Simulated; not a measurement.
# MnGe2Te4, r2SCAN: a self-consistent calculation at fixed positions

Program: an electronic-structure code (development build), plane waves with its own PAW datasets. The cell is a known structure type with other elements put in, at an estimated volume. It was generated, and needn't be a real material.

## Input

Lengths are in Å, energies in eV and positions fractional. Keys for the starting density, mixing and convergence are left out.

```yaml
crystal:
  lattice:
    - [2.088235, 3.616926, 0.0]
    - [-2.088235, 3.616926, 0.0]
    - [0.0, -2.411284, 13.14202]
  atoms:
    - { symbol: Mn, position: [0.0, 0.0, 0.0] }
    - { symbol: Ge, position: [0.4249, 0.4249, 0.2747] }
    - { symbol: Ge, position: [0.5751, 0.5751, 0.7253] }
    - { symbol: Te, position: [0.1333, 0.1333, 0.3999] }
    - { symbol: Te, position: [0.8667, 0.8667, 0.6001] }
    - { symbol: Te, position: [0.2944, 0.2944, 0.8832] }
    - { symbol: Te, position: [0.7056, 0.7056, 0.1168] }
kpoints:
  mp_grid: { grid: [5, 5, 2], shift: [0.0, 0.0, 0.0] }
magnetization:
  spin_polarized: false
scf:
  occupations: { method: fermi_dirac }
  lower_state_search: "off"
hamiltonian:
  pseudopotentials: { kind: paw }
  xc: r2scan
basis:
  ecutwfc: 500
```

## Result

- Free energy: -40487.3404 eV per cell, -5783.9058 eV per atom (its zero depends on the PAW datasets)
- Energy extrapolated to zero smearing: -40487.1902 eV per cell
- Valence electrons: 107
- k-points at the start of the run: 18
- Spin: not polarised

Electrons near each atom are the smooth valence density's integral over a sphere (radii in Å: Mn 1.40, Ge 1.40, Te 1.40). The spheres may overlap, only waves up to 11 Å⁻¹ are summed, and the values aren't ionic charges.

| Atom | Electrons |
|---|---|
| Mn 1 | 14.09 |
| Ge 2 | 12.55 |
| Ge 3 | 12.55 |
| Te 4 | 13.99 |
| Te 5 | 13.99 |
| Te 6 | 14.07 |
| Te 7 | 14.07 |

Long-wave Fourier components of the smooth valence density, as its integral over the cell times exp(-iG·r), in electrons:

| h k l | d, Å | Re | Im |
|---|---|---|---|
| 0 0 1 | 13.142 | 8.39 | 0.00 |
| 0 0 2 | 6.571 | 1.12 | 0.00 |
| 0 0 3 | 4.381 | 15.9 | 0.00 |
| 0 1 0 | 3.602 | 1.19 | 0.00 |
| 1 0 0 | 3.602 | 1.19 | 0.00 |
| 1 1 -1 | 3.602 | 1.19 | 0.00 |
| 0 1 -1 | 3.558 | 3.30 | 0.00 |
| 1 0 -1 | 3.558 | 3.30 | 0.00 |
| 1 1 0 | 3.558 | 3.30 | 0.00 |
| 0 1 1 | 3.396 | -6.44 | 0.00 |
| 1 0 1 | 3.396 | -6.44 | 0.00 |
| 1 1 -2 | 3.396 | -6.44 | 0.00 |
| 0 1 -2 | 3.288 | -4.82 | 0.00 |
| 1 0 -2 | 3.288 | -4.82 | 0.00 |

This state isn't known to be the ground state.
